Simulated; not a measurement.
# Sr2Ni2O3, PBE: a self-consistent calculation at fixed positions

Program: an electronic-structure code (development build), plane waves with its own PAW datasets. The cell is a crystal's, with a point defect. It was generated, and needn't be a real material.

## Input

Lengths are in Å, energies in eV and positions fractional. Keys for the starting density, mixing and convergence are left out.

```yaml
crystal:
  lattice:
    - [3.566831, 0.008296, 0.007723]
    - [1.764462, -8.187924, -0.018267]
    - [-0.008443, -0.010589, -3.92877]
  atoms:
    - { symbol: Sr, position: [0.317674, 0.344168, 0.749637] }
    - { symbol: Sr, position: [0.644698, 0.65788, 0.26418] }
    - { symbol: Ni, position: [0.091441, 0.877817, 0.732944], spin: 2.0 }
    - { symbol: Ni, position: [0.899098, 0.097434, 0.203257], spin: 2.0 }
    - { symbol: O, position: [0.963855, 0.10212, 0.752044] }
    - { symbol: O, position: [0.091748, 0.894599, 0.212702] }
    - { symbol: O, position: [0.797831, 0.343533, 0.276617] }
kpoints:
  mp_grid: { grid: [5, 3, 5], shift: [0.5, 0.0, 0.5] }
magnetization:
  spin_polarized: true
scf:
  occupations: { method: fermi_dirac }
hamiltonian:
  pseudopotentials: { kind: paw }
  xc: pbe
basis:
  ecutwfc: 420
```

## Result

- Free energy: -20471.0611 eV per cell, -2924.4373 eV per atom (its zero depends on the PAW datasets)
- Energy extrapolated to zero smearing: -20470.9906 eV per cell
- Valence electrons: 74
- k-points at the start of the run: 38
- Spin: collinear
- Total spin moment of the cell: about 0.4 μB

Electrons near each atom are the smooth valence density's integral over a sphere (radii in Å: Sr 1.40, Ni 1.38, O 0.95). The spheres may overlap, only waves up to 11 Å⁻¹ are summed, and the values aren't ionic charges. The spin moments are the program's own, from other spheres that don't overlap.

| Atom | Electrons | Spin moment, μB |
|---|---|---|
| Sr 1 | 8.08 | 0.00 |
| Sr 2 | 8.12 | -0.01 |
| Ni 3 | 18.02 | 0.43 |
| Ni 4 | 18.62 | -0.02 |
| O 5 | 5.71 | 0.04 |
| O 6 | 5.76 | 0.03 |
| O 7 | 5.60 | 0.00 |

Long-wave Fourier components of the smooth valence density, as its integral over the cell times exp(-iG·r), in electrons:

| h k l | d, Å | Re | Im |
|---|---|---|---|
| 0 1 0 | 8.192 | 22.9 | -2.62 |
| 0 2 0 | 4.096 | 1.30 | 5.89 |
| 0 0 1 | 3.929 | 2.57 | -4.19 |
| 0 1 1 | 3.550 | -3.15 | -0.72 |
| 0 1 -1 | 3.535 | 11.2 | -4.40 |
| 1 0 0 | 3.489 | 28.2 | 3.14 |
| 1 1 0 | 3.482 | 36.2 | -2.80 |
| 1 -1 0 | 2.993 | 16.4 | -1.36 |
| 1 2 0 | 2.980 | 28.7 | 3.30 |
| 0 2 1 | 2.843 | -18.7 | -6.48 |
| 0 2 -1 | 2.828 | 22.6 | -2.40 |
| 0 3 0 | 2.731 | -2.86 | -4.17 |
| 1 0 -1 | 2.615 | -18.8 | 0.38 |
| 1 1 -1 | 2.610 | 13.3 | 3.95 |

This state isn't known to be the ground state.
